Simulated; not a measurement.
# Zn6Nd2Ga3, a composed functional: a self-consistent calculation at fixed positions

Program: an electronic-structure code (development build), plane waves with its own PAW datasets. The cell is a known structure type with other elements put in, then strained and with its atoms displaced. It was generated, and needn't be a real material.

## Input

Lengths are in Å, energies in eV and positions fractional. Keys for the starting density, mixing and convergence are left out.

```yaml
crystal:
  lattice:
    - [7.522995, 0.027393, -0.03329]
    - [-3.737774, 6.397524, -0.001309]
    - [-0.01779, -0.011079, 3.960019]
  atoms:
    - { symbol: Zn, position: [0.182355, 0.980665, 0.962427] }
    - { symbol: Zn, position: [0.86569, 0.872755, 0.098847] }
    - { symbol: Zn, position: [0.972138, 0.201336, 0.972923] }
    - { symbol: Nd, position: [0.324997, 0.633486, 0.996001] }
    - { symbol: Nd, position: [0.655092, 0.356021, 0.999852] }
    - { symbol: Ga, position: [0.383573, 0.980841, 0.511472] }
    - { symbol: Ga, position: [0.615333, 0.601964, 0.520937] }
    - { symbol: Ga, position: [0.97542, 0.393762, 0.469251] }
    - { symbol: Zn, position: [0.729204, 0.046979, 0.487753] }
    - { symbol: Zn, position: [0.26279, 0.285086, 0.536557] }
    - { symbol: Zn, position: [0.035413, 0.665855, 0.564339] }
kpoints:
  mp_grid: { grid: [3, 3, 5], shift: [0.5, 0.5, 0.5] }
magnetization:
  spin_polarized: false
scf:
  occupations: { method: fermi_dirac }
  lower_state_search: "off"
hamiltonian:
  pseudopotentials: { kind: paw }
  xc: { exchange: rpbe, correlation: lyp }
basis:
  ecutwfc: 420
```

## Result

- Free energy: -45978.1389 eV per cell, -4179.8308 eV per atom (its zero depends on the PAW datasets)
- Energy extrapolated to zero smearing: -45977.6186 eV per cell
- Valence electrons: 139
- k-points at the start of the run: 23
- Spin: not polarised

Electrons near each atom are the smooth valence density's integral over a sphere (radii in Å: Zn 1.40, Nd 1.40, Ga 1.40). The spheres may overlap, only waves up to 11 Å⁻¹ are summed, and the values aren't ionic charges.

| Atom | Electrons |
|---|---|
| Zn 1 | 11.64 |
| Zn 2 | 11.63 |
| Zn 3 | 11.78 |
| Nd 4 | 11.68 |
| Nd 5 | 11.66 |
| Ga 6 | 12.32 |
| Ga 7 | 12.24 |
| Ga 8 | 13.10 |
| Zn 9 | 11.55 |
| Zn 10 | 11.35 |
| Zn 11 | 12.01 |

Long-wave Fourier components of the smooth valence density, as its integral over the cell times exp(-iG·r), in electrons:

| h k l | d, Å | Re | Im |
|---|---|---|---|
| 1 0 0 | 6.509 | 13.2 | -1.33 |
| 1 -1 0 | 6.468 | -1.44 | 2.18 |
| 0 1 0 | 6.411 | 2.41 | -4.99 |
| 0 0 1 | 3.960 | -14.5 | 3.91 |
| 2 -1 0 | 3.761 | -14.7 | 13.2 |
| 1 1 0 | 3.728 | 3.07 | -9.47 |
| 1 -2 0 | 3.704 | -10.4 | -6.46 |
| 1 0 -1 | 3.399 | -0.75 | 0.00 |
| 1 -1 -1 | 3.385 | 8.58 | 1.18 |
| 0 1 -1 | 3.377 | 8.37 | 3.56 |
| 1 -1 1 | 3.370 | 18.4 | -3.27 |
| 1 0 1 | 3.367 | 17.6 | -2.31 |
| 0 1 1 | 3.361 | 11.5 | -2.45 |
| 2 0 0 | 3.255 | -3.51 | 2.49 |

This state isn't known to be the ground state.
